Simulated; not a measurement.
# HfI, r2SCAN: a self-consistent calculation at fixed positions

Program: an electronic-structure code (development build), plane waves with its own PAW datasets. The cell is a known structure type with other elements put in, at an estimated volume. It was generated, and needn't be a real material.

## Input

Lengths are in Å, energies in eV and positions fractional. Keys for the starting density, mixing and convergence are left out.

```yaml
crystal:
  lattice:
    - [0.0, 3.32679, 3.32679]
    - [3.32679, 0.0, 3.32679]
    - [3.32679, 3.32679, 0.0]
  atoms:
    - { symbol: Hf, position: [0.0, 0.0, 0.0] }
    - { symbol: I, position: [0.5, 0.5, 0.5] }
kpoints:
  mp_grid: { grid: [5, 5, 5], shift: [0.0, 0.0, 0.0] }
magnetization:
  spin_polarized: false
scf:
  occupations: { method: gaussian, width: 0.0573 }
  lower_state_search: "off"
hamiltonian:
  pseudopotentials: { kind: paw }
  xc: r2scan
basis:
  ecutwfc: 500
```

## Result

- Free energy: -23258.3312 eV per cell, -11629.1656 eV per atom (its zero depends on the PAW datasets)
- Energy extrapolated to zero smearing: -23258.3250 eV per cell
- Valence electrons: 43
- k-points at the start of the run: 10
- Spin: not polarised

Electrons near each atom are the smooth valence density's integral over a sphere (radii in Å: Hf 1.40, I 1.40). The spheres may overlap, only waves up to 11 Å⁻¹ are summed, and the values aren't ionic charges.

| Atom | Electrons |
|---|---|
| Hf 1 | 23.62 |
| I 2 | 15.01 |

Long-wave Fourier components of the smooth valence density, as its integral over the cell times exp(-iG·r), in electrons:

| h k l | d, Å | Re | Im |
|---|---|---|---|
| 0 0 1 | 3.841 | 7.73 | 0.00 |
| 0 1 0 | 3.841 | 7.73 | 0.00 |
| 1 0 0 | 3.841 | 7.73 | 0.00 |
| 1 1 1 | 3.841 | 7.73 | 0.00 |
| 0 1 1 | 3.327 | 29.3 | 0.00 |
| 1 0 1 | 3.327 | 29.3 | 0.00 |
| 1 1 0 | 3.327 | 29.3 | 0.00 |
| 1 2 1 | 2.352 | 22.3 | 0.00 |
| 2 1 1 | 2.352 | 22.3 | 0.00 |
| 0 1 -1 | 2.352 | 22.3 | 0.00 |
| 1 0 -1 | 2.352 | 22.3 | 0.00 |
| 1 1 2 | 2.352 | 22.3 | 0.00 |
| 1 -1 0 | 2.352 | 22.3 | 0.00 |
| 1 1 -1 | 2.006 | 5.80 | 0.00 |

This state isn't known to be the ground state.
